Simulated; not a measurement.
# Tl2Cl8Cs2, r2SCAN: a self-consistent calculation at fixed positions

Program: an electronic-structure code (development build), plane waves with its own PAW datasets. The cell is a slab in vacuum. It was generated, and needn't be a real material.

## Input

Lengths are in Å, energies in eV and positions fractional. Keys for the starting density, mixing and convergence are left out.

```yaml
crystal:
  lattice:
    - [9.078189, 0.0, 0.0]
    - [2.629284, -6.38125, 0.0]
    - [0.0, 0.0, 14.026133]
  atoms:
    - { symbol: Tl, position: [0.878347, 0.066432, 0.176129] }
    - { symbol: Tl, position: [0.459182, 0.761743, 0.281487] }
    - { symbol: Cl, position: [0.801227, 0.246802, 0.305331] }
    - { symbol: Cl, position: [0.385382, 0.567285, 0.401966] }
    - { symbol: Cl, position: [0.649652, 0.011773, 0.113712] }
    - { symbol: Cl, position: [0.27411, 0.091227, 0.238567] }
    - { symbol: Cl, position: [0.530444, 0.566381, 0.131464] }
    - { symbol: Cl, position: [0.977937, 0.277419, 0.068876] }
    - { symbol: Cl, position: [0.683995, 0.808236, 0.355127] }
    - { symbol: Cl, position: [0.066957, 0.722054, 0.212961] }
    - { symbol: Cs, position: [0.028461, 0.478862, 0.373443] }
    - { symbol: Cs, position: [0.285995, 0.374843, 0.053719] }
kpoints:
  mp_grid: { grid: [2, 3, 1], shift: [0.0, 0.5, 0.0] }
magnetization:
  spin_polarized: false
scf:
  occupations: { method: cold, width: 0.1736 }
  lower_state_search: "off"
hamiltonian:
  pseudopotentials: { kind: paw }
  xc: r2scan
basis:
  ecutwfc: 500
```

## Result

- Free energy: -42971.5254 eV per cell, -3580.9605 eV per atom (its zero depends on the PAW datasets)
- Energy extrapolated to zero smearing: -42971.5254 eV per cell
- Valence electrons: 100
- k-points at the start of the run: 4
- Spin: not polarised

Electrons near each atom are the smooth valence density's integral over a sphere (radii in Å: Tl 1.40, Cl 1.28, Cs 1.40). The spheres may overlap, only waves up to 11 Å⁻¹ are summed, and the values aren't ionic charges.

| Atom | Electrons |
|---|---|
| Tl 1 | 11.51 |
| Tl 2 | 11.36 |
| Cl 3 | 6.39 |
| Cl 4 | 6.21 |
| Cl 5 | 6.23 |
| Cl 6 | 6.28 |
| Cl 7 | 6.22 |
| Cl 8 | 6.21 |
| Cl 9 | 6.24 |
| Cl 10 | 6.29 |
| Cs 11 | 6.72 |
| Cs 12 | 6.70 |

Long-wave Fourier components of the smooth valence density, as the integral over the cell of the density times exp(-iG·r), in electrons:

| h k l | d, Å | Re | Im |
|---|---|---|---|
| 0 0 1 | 14.026 | 11.2 | -73.8 |
| 1 0 0 | 8.394 | -1.56 | 2.76 |
| 1 0 1 | 7.202 | 8.72 | 2.27 |
| 1 0 -1 | 7.202 | -0.40 | -0.84 |
| 0 0 2 | 7.013 | -23.2 | -6.99 |
| 1 1 0 | 6.385 | 6.47 | -4.42 |
| 0 1 0 | 6.381 | -0.45 | 1.62 |
| 1 1 1 | 5.811 | -3.10 | -2.87 |
| 1 1 -1 | 5.811 | 9.39 | 12.7 |
| 0 1 1 | 5.808 | 13.4 | -19.3 |
| 0 1 -1 | 5.808 | 1.32 | -8.60 |
| 1 0 2 | 5.382 | 4.40 | -9.82 |
| 1 0 -2 | 5.382 | -2.37 | 1.18 |
| 1 1 2 | 4.721 | -0.78 | 0.01 |

This state isn't known to be the ground state.
